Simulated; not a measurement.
# Cs4Lu4Cd4Te12, a composed functional: a self-consistent calculation at fixed positions

Program: an electronic-structure code (development build), plane waves with its own PAW datasets. The cell is a slab in vacuum. It was generated, and needn't be a real material.

## Input

Lengths are in Å, energies in eV and positions fractional. Keys for the starting density, mixing and convergence are left out.

```yaml
crystal:
  lattice:
    - [8.832976, 0.0, 0.0]
    - [-0.043778, 11.753462, 0.0]
    - [0.0, 0.0, 25.47537602]
  atoms:
    - { symbol: Cs, position: [0.488849, 0.287244, 0.35846914] }
    - { symbol: Cs, position: [0.678761, 0.27618, 0.5331219] }
    - { symbol: Cs, position: [0.611974, 0.745507, 0.46296966] }
    - { symbol: Cs, position: [0.749813, 0.761424, 0.62678336] }
    - { symbol: Lu, position: [0.058567, 0.48524, 0.41354361] }
    - { symbol: Lu, position: [0.19207, 0.49601, 0.58845377] }
    - { symbol: Lu, position: [0.064109, 0.994117, 0.42756487] }
    - { symbol: Lu, position: [0.198887, 0.031483, 0.58551472] }
    - { symbol: Cd, position: [0.156576, 0.25324, 0.49886707] }
    - { symbol: Cd, position: [0.327911, 0.270327, 0.66634447] }
    - { symbol: Cd, position: [0.877591, 0.747685, 0.35074255] }
    - { symbol: Cd, position: [0.072746, 0.739489, 0.51659481] }
    - { symbol: Te, position: [0.359189, 0.492321, 0.50559496] }
    - { symbol: Te, position: [0.504686, 0.492509, 0.66078792] }
    - { symbol: Te, position: [0.736048, 0.968406, 0.33365553] }
    - { symbol: Te, position: [0.906245, 0.00777, 0.5207155] }
    - { symbol: Te, position: [0.791401, 0.531482, 0.34018384] }
    - { symbol: Te, position: [0.928291, 0.563174, 0.51580203] }
    - { symbol: Te, position: [0.333824, 0.068151, 0.47978979] }
    - { symbol: Te, position: [0.484426, 0.063435, 0.65623798] }
    - { symbol: Te, position: [0.946314, 0.241284, 0.41432292] }
    - { symbol: Te, position: [0.013623, 0.251388, 0.59737387] }
    - { symbol: Te, position: [0.177084, 0.742336, 0.40010683] }
    - { symbol: Te, position: [0.281454, 0.792938, 0.58354427] }
kpoints:
  mp_grid: { grid: [2, 2, 1], shift: [0.0, 0.5, 0.0] }
magnetization:
  spin_polarized: false
scf:
  occupations: { method: fermi_dirac }
  lower_state_search: "off"
hamiltonian:
  pseudopotentials: { kind: paw }
  xc: { exchange: r2scan, correlation: pbesol }
efield:
  axis: 3
  dipole_correction: true
  amplitude: 0.294
basis:
  ecutwfc: 500
```

## Result

- Free energy: -198986.3893 eV per cell, -8291.0996 eV per atom (its zero depends on the PAW datasets)
- Energy extrapolated to zero smearing: -198986.3884 eV per cell
- Valence electrons: 408
- k-points at the start of the run: 2
- Spin: not polarised

Electrons near each atom are the smooth valence density's integral over a sphere (radii in Å: Cs 1.40, Lu 1.40, Cd 1.40, Te 1.40). The spheres may overlap, only waves up to 11 Å⁻¹ are summed, and the values aren't ionic charges.

| Atom | Electrons |
|---|---|
| Cs 1 | 6.67 |
| Cs 2 | 6.70 |
| Cs 3 | 6.68 |
| Cs 4 | 6.67 |
| Lu 5 | 22.63 |
| Lu 6 | 22.78 |
| Lu 7 | 22.74 |
| Lu 8 | 22.71 |
| Cd 9 | 18.72 |
| Cd 10 | 18.54 |
| Cd 11 | 18.66 |
| Cd 12 | 18.90 |
| Te 13 | 14.26 |
| Te 14 | 14.03 |
| Te 15 | 14.02 |
| Te 16 | 14.24 |
| Te 17 | 14.16 |
| Te 18 | 14.36 |
| Te 19 | 14.26 |
| Te 20 | 14.09 |
| Te 21 | 14.17 |
| Te 22 | 14.17 |
| Te 23 | 14.15 |
| Te 24 | 14.22 |

Long-wave Fourier components of the smooth valence density, as its integral over the cell times exp(-iG·r), in electrons:

| h k l | d, Å | Re | Im |
|---|---|---|---|
| 0 0 1 | 25.475 | -326 | 5.42 |
| 0 0 2 | 12.738 | 143 | -8.87 |
| 0 1 0 | 11.754 | -4.77 | -9.24 |
| 0 1 1 | 10.672 | 37.8 | 5.51 |
| 0 1 -1 | 10.672 | -33.9 | 6.91 |
| 1 0 0 | 8.833 | 88.6 | -75.8 |
| 0 1 2 | 8.638 | -32.5 | -1.75 |
| 0 1 -2 | 8.638 | 40.7 | -0.15 |
| 0 0 3 | 8.492 | 11.4 | 10.2 |
| 1 0 1 | 8.345 | -29.2 | 25.3 |
| 1 0 -1 | 8.345 | -149 | 127 |
| 1 0 2 | 7.258 | 11.7 | -10.1 |
| 1 0 -2 | 7.258 | 151 | -130 |
| 1 -1 0 | 7.074 | 29.4 | -20.4 |

This state isn't known to be the ground state.
